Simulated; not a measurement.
# Ir2O2Os2, PBE: a self-consistent calculation at fixed positions

Program: an electronic-structure code (development build), plane waves with its own PAW datasets. The cell is a known structure type with other elements put in, at an estimated volume. It was generated, and needn't be a real material.

## Input

Lengths are in Å, energies in eV and positions fractional. Keys for the starting density, mixing and convergence are left out.

```yaml
crystal:
  lattice:
    - [3.363483, 0.0, 0.0]
    - [0.0, 3.363483, 0.0]
    - [0.0, 0.0, 5.851141]
  atoms:
    - { symbol: Ir, position: [0.0, 0.5, 0.2], spin: 1, spin_axis: [-0.42149, -0.11696, -0.89926] }
    - { symbol: Ir, position: [0.5, 0.0, 0.8], spin: 1, spin_axis: [-0.35537, -0.87913, 0.31757] }
    - { symbol: O, position: [0.0, 0.0, 0.0] }
    - { symbol: O, position: [0.5, 0.5, 0.0] }
    - { symbol: Os, position: [0.0, 0.5, 0.638], spin: 2, spin_axis: [0.32542, 0.63981, 0.69623] }
    - { symbol: Os, position: [0.5, 0.0, 0.362], spin: 2, spin_axis: [-0.33446, 0.4008, -0.85293] }
kpoints:
  mp_grid: { grid: [5, 5, 3], shift: [0.5, 0.5, 0.0] }
magnetization:
  noncollinear: true
  spin_orbit: false
scf:
  occupations: { method: methfessel_paxton, width: 0.1187 }
hamiltonian:
  pseudopotentials: { kind: paw }
  xc: pbe
basis:
  ecutwfc: 420
```

## Result

- Free energy: -47763.7450 eV per cell, -7960.6242 eV per atom (its zero depends on the PAW datasets)
- Energy extrapolated to zero smearing: -47763.7448 eV per cell
- Valence electrons: 78
- k-points at the start of the run: 18
- Spin: spinor wavefunctions
- Total spin moment of the cell: about (0.8, -0.5, 0.4) μB

Electrons near each atom are the smooth valence density's integral over a sphere (radii in Å: Ir 1.40, O 0.95, Os 1.40). The spheres may overlap, only waves up to 11 Å⁻¹ are summed, and the values aren't ionic charges. The spin moments are the program's own, under a smooth weight round each atom that overlaps its neighbours', so an atom can show some of a neighbour's spin and they needn't add up to the total.

| Atom | Electrons | Spin moment (x, y, z), μB |
|---|---|---|
| Ir 1 | 16.73 | 0.05, -0.03, 0.03 |
| Ir 2 | 16.73 | 0.05, -0.03, 0.03 |
| O 3 | 5.84 | 0.02, -0.01, 0.01 |
| O 4 | 5.84 | 0.02, -0.01, 0.01 |
| Os 5 | 15.10 | 0.26, -0.16, 0.13 |
| Os 6 | 15.10 | 0.26, -0.16, 0.13 |

Long-wave Fourier components of the smooth valence density, as its integral over the cell times exp(-iG·r), in electrons:

| h k l | d, Å | Re | Im |
|---|---|---|---|
| 0 0 1 | 5.851 | 2.21 | 0.00 |
| 0 0 2 | 2.926 | -10.1 | 0.00 |
| 0 1 1 | 2.916 | 0.00 | 4.94 |
| 0 1 -1 | 2.916 | 0.00 | -4.94 |
| 1 0 1 | 2.916 | 0.00 | -4.94 |
| 1 0 -1 | 2.916 | 0.00 | 4.94 |
| 1 1 0 | 2.378 | -21.2 | 0.00 |
| 1 -1 0 | 2.378 | -21.2 | 0.00 |
| 0 1 2 | 2.207 | 0.00 | 19.8 |
| 0 1 -2 | 2.207 | 0.00 | -19.8 |
| 1 0 2 | 2.207 | 0.00 | -19.8 |
| 1 0 -2 | 2.207 | 0.00 | 19.8 |
| 1 1 1 | 2.203 | 10.5 | 0.00 |
| 1 1 -1 | 2.203 | 10.5 | 0.00 |

This state isn't known to be the ground state.
